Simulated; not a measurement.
# F2Au2Cu2Se2, PBE with spin-orbit coupling: a self-consistent calculation at fixed positions

Program: an electronic-structure code (development build), plane waves with its own PAW datasets. The cell is a known structure type with other elements put in, at an estimated volume. It was generated, and needn't be a real material.

## Input

Lengths are in Å, energies in eV and positions fractional. Keys for the starting density, mixing and convergence are left out.

```yaml
crystal:
  lattice:
    - [3.825438, 0.0, 0.0]
    - [0.0, 3.825438, 0.0]
    - [0.0, 0.0, 8.311866]
  atoms:
    - { symbol: F, position: [0.25, 0.75, 0.5] }
    - { symbol: F, position: [0.75, 0.25, 0.5] }
    - { symbol: Au, position: [0.25, 0.25, 0.1635] }
    - { symbol: Au, position: [0.75, 0.75, 0.8365] }
    - { symbol: Cu, position: [0.25, 0.75, 0.0], spin: 1, spin_axis: [0.0, 0.0, 1.0] }
    - { symbol: Cu, position: [0.75, 0.25, 0.0], spin: -1, spin_axis: [0.0, 0.0, 1.0] }
    - { symbol: Se, position: [0.25, 0.25, 0.6698] }
    - { symbol: Se, position: [0.75, 0.75, 0.3302] }
kpoints:
  mp_grid: { grid: [5, 5, 2], shift: [0.0, 0.0, 0.5] }
magnetization:
  noncollinear: true
  spin_orbit: true
scf:
  occupations: { method: cold, width: 0.0361 }
hamiltonian:
  pseudopotentials: { kind: paw_fr }
  xc: pbe
basis:
  ecutwfc: 420
```

## Result

- Free energy: -52172.5415 eV per cell, -6521.5677 eV per atom (its zero depends on the PAW datasets)
- Energy extrapolated to zero smearing: -52172.5425 eV per cell
- Valence electrons: 122
- k-points at the start of the run: 9
- Spin: spinor wavefunctions, with every site's spin moment under 0.01 μB

Electrons near each atom are the smooth valence density's integral over a sphere (radii in Å: F 0.96, Au 1.40, Cu 1.40, Se 1.40). The spheres may overlap, only waves up to 11 Å⁻¹ are summed, and the values aren't ionic charges.

| Atom | Electrons |
|---|---|
| F 1 | 6.61 |
| F 2 | 6.61 |
| Au 3 | 18.03 |
| Au 4 | 18.03 |
| Cu 5 | 19.17 |
| Cu 6 | 19.17 |
| Se 7 | 14.51 |
| Se 8 | 14.51 |

Long-wave Fourier components of the smooth valence density, as its integral over the cell times exp(-iG·r), in electrons:

| h k l | d, Å | Re | Im |
|---|---|---|---|
| 0 0 1 | 8.312 | 26.7 | 0.00 |
| 0 0 2 | 4.156 | 17.9 | 0.00 |
| 0 1 1 | 3.475 | -1.88 | 0.00 |
| 0 1 -1 | 3.475 | 1.88 | 0.00 |
| 1 0 1 | 3.475 | -1.88 | 0.00 |
| 1 0 -1 | 3.475 | 1.88 | 0.00 |
| 0 1 2 | 2.815 | -36.9 | 0.00 |
| 0 1 -2 | 2.815 | 36.9 | 0.00 |
| 1 0 2 | 2.815 | -36.9 | 0.00 |
| 1 0 -2 | 2.815 | 36.9 | 0.00 |
| 0 0 3 | 2.771 | 16.3 | 0.00 |
| 1 1 0 | 2.705 | -3.18 | 0.00 |
| 1 -1 0 | 2.705 | 3.18 | 0.00 |
| 1 1 1 | 2.572 | 15.9 | 0.00 |

This state isn't known to be the ground state.
